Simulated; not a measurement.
# NaO2Rh, PBE: a self-consistent calculation at fixed positions

Program: an electronic-structure code (development build), plane waves with its own PAW datasets. The cell is strained, with displaced atoms. It was generated, and needn't be a real material.

## Input

Lengths are in Å, energies in eV and positions fractional. Keys for the starting density, mixing and convergence are left out.

```yaml
crystal:
  lattice:
    - [3.166965, -0.019514, -0.01904]
    - [-1.600382, 2.70314, 0.019213]
    - [-0.020553, -1.776881, 5.237224]
  atoms:
    - { symbol: Na, position: [0.990499, 0.008208, 0.998626] }
    - { symbol: O, position: [0.238253, 0.470122, 0.710745] }
    - { symbol: O, position: [0.771721, 0.512281, 0.297416] }
    - { symbol: Rh, position: [0.498981, 0.987125, 0.497464] }
kpoints:
  mp_grid: { grid: [7, 7, 4], shift: [0.5, 0.0, 0.0] }
magnetization:
  spin_polarized: false
scf:
  occupations: { method: fermi_dirac }
  lower_state_search: "off"
hamiltonian:
  pseudopotentials: { kind: paw }
  xc: pbe
basis:
  ecutwfc: 420
```

## Result

- Free energy: -9023.6365 eV per cell, -2255.9091 eV per atom (its zero depends on the PAW datasets)
- Energy extrapolated to zero smearing: -9023.6360 eV per cell
- Valence electrons: 38
- k-points at the start of the run: 99
- Spin: not polarised

Electrons near each atom are the smooth valence density's integral over a sphere (radii in Å: Na 1.40, O 0.95, Rh 1.40). The spheres may overlap, only waves up to 11 Å⁻¹ are summed, and the values aren't ionic charges.

| Atom | Electrons |
|---|---|
| Na 1 | 8.49 |
| O 2 | 5.63 |
| O 3 | 5.64 |
| Rh 4 | 16.42 |

Long-wave Fourier components of the smooth valence density, as the integral over the cell of the density times exp(-iG·r), in electrons:

| h k l | d, Å | Re | Im |
|---|---|---|---|
| 0 0 1 | 5.243 | -9.34 | -0.07 |
| 1 -1 0 | 2.710 | -3.15 | 1.43 |
| 1 0 0 | 2.673 | -2.43 | 0.29 |
| 0 1 -1 | 2.651 | -2.09 | -0.91 |
| 0 0 2 | 2.622 | 8.70 | 0.77 |
| 1 -1 1 | 2.580 | 7.76 | 1.08 |
| 1 0 -1 | 2.572 | 7.62 | 0.28 |
| 0 1 0 | 2.554 | 7.53 | -0.01 |
| 1 -1 -1 | 2.266 | 20.4 | -0.54 |
| 1 0 1 | 2.227 | 19.9 | 0.21 |
| 0 1 -2 | 2.215 | 19.6 | 0.65 |
| 1 0 -2 | 2.062 | 0.99 | 0.47 |
| 1 -1 2 | 2.054 | 1.36 | 0.58 |
| 0 1 1 | 2.053 | 0.84 | -0.84 |

This state isn't known to be the ground state.
